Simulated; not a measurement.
# CZr, PBE: a self-consistent calculation at fixed positions

Program: an electronic-structure code (development build), plane waves with its own PAW datasets. The cell is a known structure type with other elements put in, at an estimated volume. It was generated, and needn't be a real material.

## Input

Lengths are in Å, energies in eV and positions fractional. Keys for the starting density, mixing and convergence are left out.

```yaml
crystal:
  lattice:
    - [0.0, 2.149481, 2.149481]
    - [2.149481, 0.0, 2.149481]
    - [2.149481, 2.149481, 0.0]
  atoms:
    - { symbol: C, position: [0.5, 0.5, 0.5] }
    - { symbol: Zr, position: [0.0, 0.0, 0.0] }
kpoints:
  mp_grid: { grid: [7, 7, 7], shift: [0.0, 0.0, 0.0] }
magnetization:
  spin_polarized: false
scf:
  occupations: { method: gaussian, width: 0.0199 }
  lower_state_search: "off"
hamiltonian:
  pseudopotentials: { kind: paw }
  xc: pbe
basis:
  ecutwfc: 420
```

## Result

- Free energy: -4434.8698 eV per cell, -2217.4349 eV per atom (its zero depends on the PAW datasets)
- Energy extrapolated to zero smearing: -4434.8697 eV per cell
- Valence electrons: 16
- k-points at the start of the run: 20
- Spin: not polarised

Electrons near each atom are the smooth valence density's integral over a sphere (radii in Å: C 1.06, Zr 1.40). The spheres may overlap, only waves up to 11 Å⁻¹ are summed, and the values aren't ionic charges.

| Atom | Electrons |
|---|---|
| C 1 | 4.27 |
| Zr 2 | 11.16 |

Long-wave Fourier components of the smooth valence density, as its integral over the cell times exp(-iG·r), in electrons:

| h k l | d, Å | Re | Im |
|---|---|---|---|
| 0 0 1 | 2.482 | 2.73 | 0.00 |
| 0 1 0 | 2.482 | 2.73 | 0.00 |
| 1 0 0 | 2.482 | 2.73 | 0.00 |
| 1 1 1 | 2.482 | 2.73 | 0.00 |
| 0 1 1 | 2.150 | 5.19 | 0.00 |
| 1 0 1 | 2.150 | 5.19 | 0.00 |
| 1 1 0 | 2.150 | 5.19 | 0.00 |
| 0 1 -1 | 1.520 | 1.98 | 0.00 |
| 1 0 -1 | 1.520 | 1.98 | 0.00 |
| 1 1 2 | 1.520 | 1.98 | 0.00 |
| 1 -1 0 | 1.520 | 1.98 | 0.00 |
| 1 2 1 | 1.520 | 1.98 | 0.00 |
| 2 1 1 | 1.520 | 1.98 | 0.00 |
| 0 1 2 | 1.296 | 0.50 | 0.00 |

This state isn't known to be the ground state.
